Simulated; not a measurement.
# K2Au2Sb2, a composed functional: a self-consistent calculation at fixed positions

Program: an electronic-structure code (development build), plane waves with its own PAW datasets. The cell is a known structure type with other elements put in, at an estimated volume. It was generated, and needn't be a real material.

## Input

Lengths are in Å, energies in eV and positions fractional. Keys for the starting density, mixing and convergence are left out.

```yaml
crystal:
  lattice:
    - [2.363912, 4.094413, 0.0]
    - [-2.363912, 4.094413, 0.0]
    - [0.0, 0.0, 9.27166]
  atoms:
    - { symbol: K, position: [0.0, 0.0, 0.0] }
    - { symbol: K, position: [0.0, 0.0, 0.5] }
    - { symbol: Au, position: [0.3333, 0.3334, 0.25] }
    - { symbol: Au, position: [0.6666, 0.6667, 0.75] }
    - { symbol: Sb, position: [0.3333, 0.3334, 0.75] }
    - { symbol: Sb, position: [0.6666, 0.6667, 0.25] }
kpoints:
  mp_grid: { grid: [3, 3, 1], shift: [0, 0, 0] }
magnetization:
  spin_polarized: false
scf:
  occupations: { method: fermi_dirac, width: 0.0391 }
hamiltonian:
  pseudopotentials: { kind: paw }
  xc:
    exchange: pbe
    correlation: pbe
    exx: [{ coeff: 0.346, omega: 0.654 }, { coeff: 0.055 }]
basis:
  ecutwfc: 420
```

## Result

The hybrid ran on the mesh above. Its free energy and density were then corrected to a 5×5×2 mesh, by adding the change that a PBE run showed between the two meshes.

- Free energy: -42364.9472 eV per cell, -7060.8245 eV per atom (its zero depends on the PAW datasets)
- Valence electrons: 86
- k-points at the start of the run: 4
- Spin: not polarised

Electrons near each atom are the smooth valence density's integral over a sphere (radii in Å: K 1.40, Au 1.40, Sb 1.40). The spheres may overlap, only waves up to 11 Å⁻¹ are summed, and the values aren't ionic charges.

| Atom | Electrons |
|---|---|
| K 1 | 7.86 |
| K 2 | 7.86 |
| Au 3 | 17.87 |
| Au 4 | 17.87 |
| Sb 5 | 13.10 |
| Sb 6 | 13.10 |

Long-wave Fourier components of the smooth valence density, as its integral over the cell times exp(-iG·r), in electrons:

| h k l | d, Å | Re | Im |
|---|---|---|---|
| 0 0 2 | 4.636 | -40.5 | 0.00 |
| 0 1 0 | 4.094 | -12.9 | 0.01 |
| 1 0 0 | 4.094 | -12.9 | -0.01 |
| 1 1 0 | 4.094 | -12.9 | 0.00 |
| 0 1 1 | 3.745 | -5.89 | 0.00 |
| 0 1 -1 | 3.745 | 5.89 | 0.00 |
| 1 0 1 | 3.745 | -5.89 | 0.00 |
| 1 0 -1 | 3.745 | 5.89 | 0.00 |
| 1 1 1 | 3.745 | 5.89 | 0.00 |
| 1 1 -1 | 3.745 | -5.89 | 0.00 |
| 0 1 2 | 3.069 | 31.2 | -0.01 |
| 0 1 -2 | 3.069 | 31.2 | -0.01 |
| 1 0 2 | 3.069 | 31.2 | 0.01 |
| 1 0 -2 | 3.069 | 31.2 | 0.01 |

This state isn't known to be the ground state.
